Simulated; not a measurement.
# AgHg2Ti, r2SCAN with spin-orbit coupling: a self-consistent calculation at fixed positions

Program: an electronic-structure code (development build), plane waves with its own PAW datasets. The cell is strained, with displaced atoms. It was generated, and needn't be a real material.

## Input

Lengths are in Å, energies in eV and positions fractional. Keys for the starting density, mixing and convergence are left out.

```yaml
crystal:
  lattice:
    - [4.200502, 0.005198, -0.018259]
    - [0.005198, 4.219911, -0.003423]
    - [-0.017863, -0.003348, 4.117936]
  atoms:
    - { symbol: Ag, position: [0.988221, 0.986679, 0.974881] }
    - { symbol: Hg, position: [0.974064, 0.490187, 0.499017] }
    - { symbol: Hg, position: [0.448826, 0.991873, 0.505598] }
    - { symbol: Ti, position: [0.481006, 0.49898, 0.003095] }
kpoints:
  mp_grid: { grid: [4, 4, 5], shift: [0.0, 0.0, 0.5] }
magnetization:
  noncollinear: true
  spin_orbit: true
scf:
  occupations: { method: methfessel_paxton, width: 0.0433 }
hamiltonian:
  pseudopotentials: { kind: paw_fr }
  xc: r2scan
basis:
  ecutwfc: 500
```

## Result

- Free energy: -37705.3088 eV per cell, -9426.3272 eV per atom (its zero depends on the PAW datasets)
- Energy extrapolated to zero smearing: -37705.3090 eV per cell
- Valence electrons: 71
- k-points at the start of the run: 42
- Spin: spinor wavefunctions, with every site's spin moment under 0.01 μB

Electrons near each atom are the smooth valence density's integral over a sphere (radii in Å: Ag 1.40, Hg 1.40, Ti 1.40). The spheres may overlap, only waves up to 11 Å⁻¹ are summed, and the values aren't ionic charges.

| Atom | Electrons |
|---|---|
| Ag 1 | 18.20 |
| Hg 2 | 18.79 |
| Hg 3 | 18.80 |
| Ti 4 | 10.63 |

Long-wave Fourier components of the smooth valence density, as its integral over the cell times exp(-iG·r), in electrons:

| h k l | d, Å | Re | Im |
|---|---|---|---|
| 0 1 0 | 4.220 | 6.21 | 1.06 |
| 1 0 0 | 4.200 | 6.86 | -2.33 |
| 0 0 1 | 4.118 | -6.89 | 2.64 |
| 1 1 0 | 2.981 | -4.19 | -4.44 |
| 1 -1 0 | 2.973 | -4.66 | -3.89 |
| 1 0 -1 | 2.953 | 4.80 | 0.33 |
| 0 1 -1 | 2.950 | 5.39 | -1.48 |
| 0 1 1 | 2.945 | 5.00 | 3.72 |
| 1 0 1 | 2.928 | 4.76 | 3.53 |
| 1 1 -1 | 2.423 | 35.4 | 7.03 |
| 1 -1 -1 | 2.416 | 35.7 | 3.00 |
| 1 1 1 | 2.406 | 34.9 | 9.45 |
| 1 -1 1 | 2.405 | 35.8 | 5.48 |
| 0 2 0 | 2.110 | 30.7 | 3.45 |

A later search on this cell and these settings reached a state 45 meV per atom lower, so the state above isn't the ground state.
